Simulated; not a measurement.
# Ca2Ge6Ru2YbSi2, RPBE: a self-consistent calculation at fixed positions

Program: an electronic-structure code (development build), plane waves with its own PAW datasets. The cell is a stack of two films. It was generated, and needn't be a real material.

## Input

Lengths are in Å, energies in eV and positions fractional. Keys for the starting density, mixing and convergence are left out.

```yaml
crystal:
  lattice:
    - [4.277725, -0.037884, -0.038938]
    - [0.037884, -4.350314, 0.008367]
    - [-0.133768, -0.028745, 15.118974]
  atoms:
    - { symbol: Ca, position: [0.325547, 0.259718, 0.233254] }
    - { symbol: Ca, position: [0.316703, 0.317076, 0.541121] }
    - { symbol: Ge, position: [0.303565, 0.728937, 0.075007] }
    - { symbol: Ge, position: [0.300696, 0.911733, 0.388001] }
    - { symbol: Ge, position: [0.829889, 0.793358, 0.232287] }
    - { symbol: Ge, position: [0.847339, 0.772654, 0.549107] }
    - { symbol: Ge, position: [0.791682, 0.287475, 0.091443] }
    - { symbol: Ge, position: [0.848332, 0.315181, 0.386685] }
    - { symbol: Ru, position: [0.423486, 0.865819, 0.9335] }
    - { symbol: Ru, position: [0.983657, 0.38449, 0.936124] }
    - { symbol: Yb, position: [0.975998, 0.809652, 0.77667] }
    - { symbol: Si, position: [0.409569, 0.330754, 0.865659] }
    - { symbol: Si, position: [0.402251, 0.333153, 0.693422] }
kpoints:
  mp_grid: { grid: [4, 4, 2], shift: [0.0, 0.5, 0.5] }
magnetization:
  spin_polarized: false
scf:
  occupations: { method: fermi_dirac, width: 0.0117 }
  lower_state_search: "off"
hamiltonian:
  pseudopotentials: { kind: paw }
  xc: rpbe
basis:
  ecutwfc: 420
```

## Result

- Free energy: -56301.7652 eV per cell, -4330.9050 eV per atom (its zero depends on the PAW datasets)
- Energy extrapolated to zero smearing: -56301.7610 eV per cell
- Valence electrons: 168
- k-points at the start of the run: 16
- Spin: not polarised

Electrons near each atom are the smooth valence density's integral over a sphere (radii in Å: Ca 1.40, Ge 1.40, Ru 1.40, Yb 1.40, Si 1.40). The spheres may overlap, only waves up to 11 Å⁻¹ are summed, and the values aren't ionic charges.

| Atom | Electrons |
|---|---|
| Ca 1 | 8.59 |
| Ca 2 | 8.75 |
| Ge 3 | 12.92 |
| Ge 4 | 12.76 |
| Ge 5 | 12.71 |
| Ge 6 | 12.62 |
| Ge 7 | 12.76 |
| Ge 8 | 12.74 |
| Ru 9 | 15.26 |
| Ru 10 | 15.20 |
| Yb 11 | 21.95 |
| Si 12 | 4.04 |
| Si 13 | 3.16 |

Long-wave Fourier components of the smooth valence density, as its integral over the cell times exp(-iG·r), in electrons:

| h k l | d, Å | Re | Im |
|---|---|---|---|
| 0 0 1 | 15.117 | 16.8 | -6.10 |
| 0 0 2 | 7.559 | 10.2 | 16.6 |
| 0 0 3 | 5.039 | -7.26 | -2.89 |
| 0 1 0 | 4.350 | 6.24 | 19.6 |
| 1 0 0 | 4.277 | 24.9 | 0.97 |
| 0 1 1 | 4.185 | -22.8 | 4.35 |
| 0 1 -1 | 4.176 | 10.9 | 2.59 |
| 1 0 -1 | 4.135 | -5.87 | -18.4 |
| 1 0 1 | 4.096 | 1.25 | 8.25 |
| 0 0 4 | 3.779 | 2.98 | -7.40 |
| 0 1 2 | 3.777 | -9.64 | -3.50 |
| 0 1 -2 | 3.764 | -12.3 | -22.8 |
| 1 0 -2 | 3.751 | -22.9 | -14.7 |
| 1 0 2 | 3.694 | -6.62 | -1.48 |

This state isn't known to be the ground state.
